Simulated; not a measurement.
# YMoPdGe2, LDA with spin-orbit coupling: a self-consistent calculation at fixed positions

Program: an electronic-structure code (development build), plane waves with its own PAW datasets. The cell is a crystal's, with a point defect. It was generated, and needn't be a real material.

## Input

Lengths are in Å, energies in eV and positions fractional. Keys for the starting density, mixing and convergence are left out.

```yaml
crystal:
  lattice:
    - [0.023683, 4.285121, 0.014953]
    - [4.303188, 0.023683, 0.056785]
    - [2.095692, 2.136564, -5.006296]
  atoms:
    - { symbol: "Y", position: [0.988407, 0.996285, 0.007042] }
    - { symbol: Mo, position: [0.718096, 0.223914, 0.521109], spin: 2, spin_axis: [0.3593, 0.36631, -0.85832] }
    - { symbol: Pd, position: [0.213328, 0.729069, 0.530088], spin: 1, spin_axis: [0.3593, 0.36631, -0.85832] }
    - { symbol: Ge, position: [0.416949, 0.365463, 0.237689] }
    - { symbol: Ge, position: [0.593124, 0.641963, 0.744004] }
kpoints:
  mp_grid: { grid: [5, 5, 4], shift: [0.5, 0.5, 0.5] }
magnetization:
  noncollinear: true
  spin_orbit: true
scf:
  occupations: { method: fermi_dirac }
hamiltonian:
  pseudopotentials: { kind: paw_fr }
  xc: lda
basis:
  ecutwfc: 420
```

## Result

- Free energy: -23870.7139 eV per cell, -4774.1428 eV per atom (its zero depends on the PAW datasets)
- Energy extrapolated to zero smearing: -23870.6565 eV per cell
- Valence electrons: 71
- k-points at the start of the run: 100
- Spin: spinor wavefunctions, with every site's spin moment under 0.01 μB

Electrons near each atom are the smooth valence density's integral over a sphere (radii in Å: Y 1.40, Mo 1.40, Pd 1.40, Ge 1.40). The spheres may overlap, only waves up to 11 Å⁻¹ are summed, and the values aren't ionic charges.

| Atom | Electrons |
|---|---|
| Y 1 | 8.79 |
| Mo 2 | 12.84 |
| Pd 3 | 17.54 |
| Ge 4 | 13.28 |
| Ge 5 | 13.60 |

Long-wave Fourier components of the smooth valence density, as its integral over the cell times exp(-iG·r), in electrons:

| h k l | d, Å | Re | Im |
|---|---|---|---|
| 0 0 1 | 5.041 | -17.6 | 4.05 |
| 0 1 0 | 3.995 | -7.69 | 4.55 |
| 1 0 0 | 3.953 | -10.9 | -2.80 |
| 1 0 1 | 3.934 | -5.09 | 3.95 |
| 0 1 1 | 3.919 | -11.5 | -4.76 |
| 1 1 1 | 3.053 | 5.41 | -3.58 |
| 1 -1 0 | 3.019 | 4.28 | -1.35 |
| 0 1 -1 | 2.683 | 19.4 | -4.35 |
| 1 0 -1 | 2.653 | 11.5 | 2.92 |
| 1 1 0 | 2.639 | 22.9 | 6.35 |
| 1 0 2 | 2.636 | 18.1 | -2.51 |
| 0 1 2 | 2.615 | 17.1 | 4.18 |
| 1 -1 1 | 2.606 | 15.8 | -1.76 |
| 1 1 2 | 2.584 | 18.9 | 0.43 |

This state isn't known to be the ground state.
